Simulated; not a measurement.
# B2La2N2Ni2, LDA +U: a self-consistent calculation at fixed positions

Program: an electronic-structure code (development build), plane waves with its own PAW datasets. The cell matches entry 1511203 of the Crystallography Open Database, at 1.014 times its volume per atom.

## Input

Lengths are in Å, energies in eV and positions fractional. Keys for the starting density, mixing and convergence are left out.

```yaml
crystal:
  lattice:
    - [3.7467295, 0.0, 0.0]
    - [0.0, 3.7467295, 0.0]
    - [0.0, 0.0, 7.67426632]
  atoms:
    - { symbol: B, position: [0.75, 0.75, 0.44], spin: 0.6 }
    - { symbol: B, position: [0.25, 0.25, 0.56], spin: 0.6 }
    - { symbol: La, position: [0.25, 0.25, 0.17], spin: 0.6 }
    - { symbol: La, position: [0.75, 0.75, 0.83], spin: 0.6 }
    - { symbol: "N", position: [0.75, 0.75, 0.18], spin: 0.6 }
    - { symbol: "N", position: [0.25, 0.25, 0.82], spin: 0.6 }
    - { symbol: Ni, position: [0.75, 0.25, 0.5], spin: 1.0 }
    - { symbol: Ni, position: [0.25, 0.75, 0.5], spin: 1.0 }
kpoints:
  mp_grid: { grid: [5, 5, 3], shift: [0.5, 0.5, 0.0] }
magnetization:
  spin_polarized: true
scf:
  occupations: { method: gaussian, width: 0.0319 }
hamiltonian:
  pseudopotentials: { kind: paw }
  xc: lda
  hubbard:
    projectors: all-electron-ortho-atomic
    sites: [{ species: Ni, l: d, u_eff: 5.2 }]
basis:
  ecutwfc: 420
```

## Result

- Free energy: -24745.9341 eV per cell, -3093.2418 eV per atom (its zero depends on the PAW datasets)
- Valence electrons: 74
- Spin: collinear
- Total spin moment of the cell: about 0.2 μB

Electrons near each atom are the smooth valence density's integral over a sphere (radii in Å: B 1.15, La 1.40, N 1.02, Ni 1.38). The spheres may overlap, only waves up to 11 Å⁻¹ are summed, and the values aren't ionic charges. The spin moments are the program's own, from other spheres that don't overlap.

| Atom | Electrons | Spin moment, μB |
|---|---|---|
| B 1 | 3.11 | 0.01 |
| B 2 | 3.11 | 0.01 |
| La 3 | 8.29 | 0.01 |
| La 4 | 8.29 | 0.01 |
| N 5 | 4.66 | 0.00 |
| N 6 | 4.66 | 0.00 |
| Ni 7 | 18.69 | 0.06 |
| Ni 8 | 18.69 | 0.06 |

Long-wave Fourier components of the smooth valence density, as its integral over the cell times exp(-iG·r), in electrons:

| h k l | d, Å | Re | Im |
|---|---|---|---|
| 0 0 1 | 7.674 | -26.4 | 0.00 |
| 0 0 2 | 3.837 | 21.6 | 0.00 |
| 0 1 1 | 3.367 | -0.56 | 0.00 |
| 0 1 -1 | 3.367 | 0.56 | 0.00 |
| 1 0 1 | 3.367 | -0.56 | 0.00 |
| 1 0 -1 | 3.367 | 0.56 | 0.00 |
| 0 1 2 | 2.681 | -2.08 | 0.00 |
| 0 1 -2 | 2.681 | 2.08 | 0.00 |
| 1 0 2 | 2.681 | -2.08 | 0.00 |
| 1 0 -2 | 2.681 | 2.08 | 0.00 |
| 1 1 0 | 2.649 | 11.1 | 0.00 |
| 1 -1 0 | 2.649 | -11.1 | 0.00 |
| 0 0 3 | 2.558 | -37.9 | 0.00 |
| 1 1 1 | 2.504 | -28.3 | 0.00 |

This state isn't known to be the ground state.
